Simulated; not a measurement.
# Se4SnCdCu2, PBE: a self-consistent calculation at fixed positions

Program: an electronic-structure code (development build), plane waves with its own PAW datasets. The cell is strained, with displaced atoms. It was generated, and needn't be a real material.

## Input

Lengths are in Å, energies in eV and positions fractional. Keys for the starting density, mixing and convergence are left out.

```yaml
crystal:
  lattice:
    - [0.227506, 5.710331, -0.02023]
    - [5.646976, 0.227506, -0.086415]
    - [3.021705, 2.988692, -5.877594]
  atoms:
    - { symbol: Se, position: [0.403151, 0.373116, 0.715798] }
    - { symbol: Se, position: [0.602291, 0.032846, 0.320789] }
    - { symbol: Se, position: [0.799498, 0.827171, 0.769974] }
    - { symbol: Se, position: [0.186513, 0.654516, 0.19048] }
    - { symbol: Sn, position: [0.481601, 0.483573, 0.044079] }
    - { symbol: Cd, position: [0.015629, 0.044111, 0.934256] }
    - { symbol: Cu, position: [0.737472, 0.279872, 0.513564] }
    - { symbol: Cu, position: [0.250522, 0.666772, 0.547598] }
kpoints:
  mp_grid: { grid: [4, 4, 3], shift: [0.5, 0.5, 0.5] }
magnetization:
  spin_polarized: false
scf:
  occupations: { method: fermi_dirac }
  lower_state_search: "off"
hamiltonian:
  pseudopotentials: { kind: paw }
  xc: pbe
basis:
  ecutwfc: 420
```

## Result

- Free energy: -49401.7142 eV per cell, -6175.2143 eV per atom (its zero depends on the PAW datasets)
- Energy extrapolated to zero smearing: -49401.7111 eV per cell
- Valence electrons: 136
- k-points at the start of the run: 24
- Spin: not polarised

Electrons near each atom are the smooth valence density's integral over a sphere (radii in Å: Se 1.40, Sn 1.40, Cd 1.40, Cu 1.40). The spheres may overlap, only waves up to 11 Å⁻¹ are summed, and the values aren't ionic charges.

| Atom | Electrons |
|---|---|
| Se 1 | 15.90 |
| Se 2 | 14.97 |
| Se 3 | 15.32 |
| Se 4 | 15.63 |
| Sn 5 | 12.96 |
| Cd 6 | 18.82 |
| Cu 7 | 18.72 |
| Cu 8 | 18.93 |

Long-wave Fourier components of the smooth valence density, as its integral over the cell times exp(-iG·r), in electrons:

| h k l | d, Å | Re | Im |
|---|---|---|---|
| 0 0 1 | 5.822 | -8.93 | 12.5 |
| 0 1 1 | 5.129 | 14.2 | 5.09 |
| 1 0 1 | 5.127 | 10.2 | -0.46 |
| 1 0 0 | 5.107 | -8.33 | -2.21 |
| 0 1 0 | 5.012 | -3.89 | 3.09 |
| 1 1 1 | 4.175 | -4.11 | -7.92 |
| 1 -1 0 | 3.854 | -3.45 | 14.3 |
| 1 1 2 | 3.435 | 60.9 | -47.0 |
| 1 1 0 | 3.353 | 42.7 | 41.0 |
| 0 1 2 | 3.241 | 2.24 | 22.0 |
| 1 -1 -1 | 3.239 | 43.4 | -41.4 |
| 1 0 2 | 3.215 | -14.6 | 9.08 |
| 1 0 -1 | 3.200 | 18.4 | -13.0 |
| 1 -1 1 | 3.189 | 50.6 | 38.3 |

This state isn't known to be the ground state.
